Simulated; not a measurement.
# Cs2Cu2Np2S6, r2SCAN: a self-consistent calculation at fixed positions

Program: an electronic-structure code (development build), plane waves with its own PAW datasets. The cell matches entry 4303824 of the Crystallography Open Database, at 1.028 times its volume per atom.

## Input

Lengths are in Å, energies in eV and positions fractional. Keys for the starting density, mixing and convergence are left out.

```yaml
crystal:
  lattice:
    - [4.000511, 0.0, 0.0]
    - [2.000256, -7.650054, 0.0]
    - [0.0, 0.0, -10.295937]
  atoms:
    - { symbol: Cs, position: [0.74072, 0.51856, 0.75] }
    - { symbol: Cs, position: [0.25928, 0.48144, 0.25] }
    - { symbol: Cu, position: [0.46559, 0.06882, 0.75] }
    - { symbol: Cu, position: [0.53441, 0.93118, 0.25] }
    - { symbol: Np, position: [0.0, 0.0, 0.0] }
    - { symbol: Np, position: [0.0, 0.0, 0.5] }
    - { symbol: S, position: [0.0545, 0.891, 0.75] }
    - { symbol: S, position: [0.9455, 0.109, 0.25] }
    - { symbol: S, position: [0.3845, 0.231, 0.9432] }
    - { symbol: S, position: [0.6155, 0.769, 0.4432] }
    - { symbol: S, position: [0.6155, 0.769, 0.0568] }
    - { symbol: S, position: [0.3845, 0.231, 0.5568] }
kpoints:
  mp_grid: { grid: [5, 3, 2], shift: [0.0, 0.5, 0.5] }
magnetization:
  spin_polarized: false
scf:
  occupations: { method: fermi_dirac }
  lower_state_search: standard
hamiltonian:
  pseudopotentials: { kind: paw }
  xc: r2scan
basis:
  ecutwfc: 500
```

## Result

- Free energy: -59228.1031 eV per cell, -4935.6753 eV per atom (its zero depends on the PAW datasets)
- Energy extrapolated to zero smearing: -59227.8665 eV per cell
- Valence electrons: 122
- k-points at the start of the run: 8
- Spin: not polarised

Electrons near each atom are the smooth valence density's integral over a sphere (radii in Å: Cs 1.40, Cu 1.40, Np 1.40, S 1.32). The spheres may overlap, only waves up to 11 Å⁻¹ are summed, and the values aren't ionic charges.

| Atom | Electrons |
|---|---|
| Cs 1 | 6.69 |
| Cs 2 | 6.69 |
| Cu 3 | 18.62 |
| Cu 4 | 18.62 |
| Np 5 | 12.03 |
| Np 6 | 12.03 |
| S 7 | 5.46 |
| S 8 | 5.46 |
| S 9 | 5.40 |
| S 10 | 5.40 |
| S 11 | 5.40 |
| S 12 | 5.40 |

Long-wave Fourier components of the smooth valence density, as the integral over the cell of the density times exp(-iG·r), in electrons:

| h k l | d, Å | Re | Im |
|---|---|---|---|
| 0 1 0 | 7.650 | 54.8 | 0.00 |
| 0 1 1 | 6.141 | 13.9 | 0.00 |
| 0 1 -1 | 6.141 | -13.9 | 0.00 |
| 0 0 2 | 5.148 | -19.6 | 0.00 |
| 0 1 2 | 4.271 | -5.75 | 0.00 |
| 0 1 -2 | 4.271 | -5.75 | 0.00 |
| 1 0 0 | 3.870 | -18.6 | 0.00 |
| 1 1 0 | 3.870 | -18.6 | 0.00 |
| 0 2 0 | 3.825 | 33.6 | 0.00 |
| 1 0 1 | 3.623 | 4.05 | 0.00 |
| 1 0 -1 | 3.623 | -4.05 | 0.00 |
| 1 1 1 | 3.623 | -4.05 | 0.00 |
| 1 1 -1 | 3.623 | 4.05 | 0.00 |
| 0 2 1 | 3.586 | 20.0 | 0.00 |

This state isn't known to be the ground state.
